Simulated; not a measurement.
# Sb4As2S4, r2SCAN: a self-consistent calculation at fixed positions

Program: an electronic-structure code (development build), plane waves with its own PAW datasets. The cell is a known structure type with other elements put in, at an estimated volume, with no exact symmetry. It was generated, and needn't be a real material.

## Input

Lengths are in Å, energies in eV and positions fractional. Keys for the starting density, mixing and convergence are left out.

```yaml
crystal:
  lattice:
    - [-0.04976487, 3.9332742, 0.09292763]
    - [5.40386417, -2.03420198, 0.02217009]
    - [-0.21632497, 1.70206826, -10.72209096]
  atoms:
    - { symbol: Sb, position: [0.836874, 0.740842, 0.813154] }
    - { symbol: Sb, position: [0.078959, 0.25018, 0.168729] }
    - { symbol: Sb, position: [0.819583, 0.213106, 0.575764] }
    - { symbol: Sb, position: [0.233168, 0.691764, 0.382979] }
    - { symbol: As, position: [0.295519, 0.747953, 0.986956] }
    - { symbol: As, position: [0.544314, 0.221742, 0.022797] }
    - { symbol: S, position: [0.218189, 0.203895, 0.792571] }
    - { symbol: S, position: [0.886058, 0.844728, 0.257978] }
    - { symbol: S, position: [0.600926, 0.801477, 0.610183] }
    - { symbol: S, position: [0.454088, 0.305488, 0.413924] }
kpoints:
  mp_grid: { grid: [5, 4, 2], shift: [0.5, 0.0, 0.5] }
magnetization:
  spin_polarized: false
scf:
  occupations: { method: fermi_dirac }
  lower_state_search: "off"
hamiltonian:
  pseudopotentials: { kind: paw }
  xc: r2scan
basis:
  ecutwfc: 500
```

## Result

- Free energy: -39347.4551 eV per cell, -3934.7455 eV per atom (its zero depends on the PAW datasets)
- Energy extrapolated to zero smearing: -39347.4351 eV per cell
- Valence electrons: 114
- k-points at the start of the run: 20
- Spin: not polarised

Electrons near each atom are the smooth valence density's integral over a sphere (radii in Å: Sb 1.40, As 1.40, S 1.32). The spheres may overlap, only waves up to 11 Å⁻¹ are summed, and the values aren't ionic charges.

| Atom | Electrons |
|---|---|
| Sb 1 | 13.03 |
| Sb 2 | 13.27 |
| Sb 3 | 13.07 |
| Sb 4 | 12.93 |
| As 5 | 13.97 |
| As 6 | 14.18 |
| S 7 | 5.22 |
| S 8 | 5.45 |
| S 9 | 5.47 |
| S 10 | 5.33 |

Long-wave Fourier components of the smooth valence density, as its integral over the cell times exp(-iG·r), in electrons:

| h k l | d, Å | Re | Im |
|---|---|---|---|
| 0 0 1 | 10.756 | 10.0 | -2.61 |
| 0 0 2 | 5.378 | 12.9 | 1.28 |
| 0 1 0 | 5.375 | 3.57 | -0.95 |
| 0 1 -1 | 4.870 | 11.4 | -3.43 |
| 0 1 1 | 4.749 | -5.49 | 3.71 |
| 0 1 -2 | 3.863 | 31.5 | 1.07 |
| 0 1 2 | 3.744 | -31.1 | -14.9 |
| 1 -1 0 | 3.689 | -10.4 | 4.59 |
| 1 -1 1 | 3.646 | 8.64 | -6.45 |
| 1 0 0 | 3.641 | 2.88 | -4.77 |
| 0 0 3 | 3.585 | 5.88 | -2.83 |
| 1 0 1 | 3.574 | -25.0 | -11.3 |
| 1 -1 -1 | 3.352 | -3.84 | -17.0 |
| 1 0 -1 | 3.336 | 10.2 | -6.45 |

This state isn't known to be the ground state.
